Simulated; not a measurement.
# Ba2TbF12, a composed functional: a self-consistent calculation at fixed positions

Program: an electronic-structure code (development build), plane waves with its own PAW datasets. The cell is a crystal's, with a point defect. It was generated, and needn't be a real material.

## Input

Lengths are in Å, energies in eV and positions fractional. Keys for the starting density, mixing and convergence are left out.

```yaml
crystal:
  lattice:
    - [3.833336, 5.730218, 0.057349]
    - [4.017523, -5.854379, 0.038002]
    - [-0.06786, -0.009282, -5.332894]
  atoms:
    - { symbol: Ba, position: [0.239677, 0.738225, 0.53137] }
    - { symbol: Ba, position: [0.755242, 0.250574, 0.457935] }
    - { symbol: Tb, position: [0.761244, 0.75007, 0.998404] }
    - { symbol: F, position: [0.456209, 0.593445, 0.860238] }
    - { symbol: F, position: [0.092222, 0.942975, 0.831805] }
    - { symbol: F, position: [0.568859, 0.439933, 0.169912] }
    - { symbol: F, position: [0.943341, 0.081167, 0.169483] }
    - { symbol: F, position: [0.689171, 0.925103, 0.75629] }
    - { symbol: F, position: [0.798318, 0.575878, 0.743721] }
    - { symbol: F, position: [0.946437, 0.668454, 0.287882] }
    - { symbol: F, position: [0.570813, 0.831625, 0.243691] }
    - { symbol: F, position: [0.329327, 0.063016, 0.253233] }
    - { symbol: F, position: [0.180394, 0.442002, 0.253754] }
    - { symbol: F, position: [0.06963, 0.322965, 0.748786] }
    - { symbol: F, position: [0.443203, 0.182376, 0.763839] }
kpoints:
  mp_grid: { grid: [3, 3, 4], shift: [0.0, 0.5, 0.0] }
magnetization:
  spin_polarized: false
scf:
  occupations: { method: cold, width: 0.225 }
  lower_state_search: "off"
hamiltonian:
  pseudopotentials: { kind: paw }
  xc:
    exchange: { pbe: { weight: 1.0, kappa: 0.79, mu: 0.2582 } }
    correlation: lda
basis:
  ecutwfc: 420
```

## Result

- Free energy: -32014.1511 eV per cell, -2134.2767 eV per atom (its zero depends on the PAW datasets)
- Energy extrapolated to zero smearing: -32014.2052 eV per cell
- Valence electrons: 123
- k-points at the start of the run: 19
- Spin: not polarised

Electrons near each atom are the smooth valence density's integral over a sphere (radii in Å: Ba 1.40, Tb 1.40, F 0.96). The spheres may overlap, only waves up to 11 Å⁻¹ are summed, and the values aren't ionic charges.

| Atom | Electrons |
|---|---|
| Ba 1 | 7.42 |
| Ba 2 | 7.35 |
| Tb 3 | 17.34 |
| F 4 | 6.61 |
| F 5 | 6.55 |
| F 6 | 6.55 |
| F 7 | 6.55 |
| F 8 | 6.72 |
| F 9 | 6.76 |
| F 10 | 6.73 |
| F 11 | 6.68 |
| F 12 | 6.47 |
| F 13 | 6.50 |
| F 14 | 6.49 |
| F 15 | 6.45 |

Long-wave Fourier components of the smooth valence density, as its integral over the cell times exp(-iG·r), in electrons:

| h k l | d, Å | Re | Im |
|---|---|---|---|
| 0 1 0 | 6.593 | -0.51 | 17.3 |
| 1 0 0 | 6.402 | 0.45 | 16.4 |
| 1 -1 0 | 5.790 | 17.3 | -0.67 |
| 0 0 1 | 5.332 | 15.1 | -0.88 |
| 0 1 -1 | 4.184 | 1.56 | 12.0 |
| 1 0 -1 | 4.143 | -0.50 | 13.8 |
| 0 1 1 | 4.109 | 1.23 | 14.2 |
| 1 0 1 | 4.052 | -5.55 | 12.5 |
| 1 -1 -1 | 3.930 | 30.8 | -2.02 |
| 1 1 0 | 3.923 | -16.3 | -1.83 |
| 1 -1 1 | 3.914 | 32.8 | 4.20 |
| 1 -2 0 | 3.508 | -0.94 | -12.9 |
| 2 -1 0 | 3.421 | -0.79 | 15.6 |
| 0 2 0 | 3.297 | -4.95 | -3.05 |

This state isn't known to be the ground state.
